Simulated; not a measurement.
# Cl6Sc2, revPBE: a self-consistent calculation at fixed positions

Program: an electronic-structure code (development build), plane waves with its own PAW datasets. The cell matches entry 1536702 of the Crystallography Open Database, at 1.003 times its volume per atom.

## Input

Lengths are in Å, energies in eV and positions fractional. Keys for the starting density, mixing and convergence are left out.

```yaml
crystal:
  lattice:
    - [3.19553607, 1.84494155, 5.93323551]
    - [-3.19553607, 1.84494155, 5.93323551]
    - [0.0, -3.68988309, 5.93323551]
  atoms:
    - { symbol: Cl, position: [0.082, 0.4153, 0.7487] }
    - { symbol: Cl, position: [0.7487, 0.082, 0.4153] }
    - { symbol: Cl, position: [0.4153, 0.7487, 0.082] }
    - { symbol: Cl, position: [0.918, 0.5847, 0.2513] }
    - { symbol: Cl, position: [0.2513, 0.918, 0.5847] }
    - { symbol: Cl, position: [0.5847, 0.2513, 0.918] }
    - { symbol: Sc, position: [0.3333, 0.3333, 0.3333] }
    - { symbol: Sc, position: [0.6667, 0.6667, 0.6667] }
kpoints:
  mp_grid: { grid: [4, 4, 4], shift: [0.0, 0.0, 0.0] }
magnetization:
  spin_polarized: false
scf:
  occupations: { method: fermi_dirac }
  lower_state_search: "off"
hamiltonian:
  pseudopotentials: { kind: paw }
  xc: revpbe
basis:
  ecutwfc: 420
```

## Result

- Free energy: -10787.5304 eV per cell, -1348.4413 eV per atom (its zero depends on the PAW datasets)
- Energy extrapolated to zero smearing: -10787.5304 eV per cell
- Valence electrons: 64
- k-points at the start of the run: 14
- Spin: not polarised

Electrons near each atom are the smooth valence density's integral over a sphere (radii in Å: Cl 1.28, Sc 1.40). The spheres may overlap, only waves up to 11 Å⁻¹ are summed, and the values aren't ionic charges.

| Atom | Electrons |
|---|---|
| Cl 1 | 6.22 |
| Cl 2 | 6.22 |
| Cl 3 | 6.22 |
| Cl 4 | 6.22 |
| Cl 5 | 6.22 |
| Cl 6 | 6.22 |
| Sc 7 | 9.36 |
| Sc 8 | 9.36 |

Long-wave Fourier components of the smooth valence density, as its integral over the cell times exp(-iG·r), in electrons:

| h k l | d, Å | Re | Im |
|---|---|---|---|
| 1 1 1 | 5.933 | 19.0 | 0.00 |
| 0 1 0 | 5.285 | -8.59 | 0.00 |
| 1 0 0 | 5.285 | -8.59 | 0.00 |
| 0 0 1 | 5.285 | -8.59 | 0.00 |
| 0 1 1 | 4.700 | -8.17 | 0.00 |
| 1 1 0 | 4.700 | -8.17 | 0.00 |
| 1 0 1 | 4.700 | -8.17 | 0.00 |
| 1 2 1 | 3.468 | -6.83 | 0.00 |
| 2 1 1 | 3.468 | -6.83 | 0.00 |
| 1 1 2 | 3.468 | -6.83 | 0.00 |
| 1 -1 0 | 3.196 | 1.55 | 0.00 |
| 0 1 -1 | 3.196 | 1.55 | 0.00 |
| 1 0 -1 | 3.196 | 1.55 | 0.00 |
| 2 2 1 | 2.994 | -6.14 | 0.00 |

This state isn't known to be the ground state.
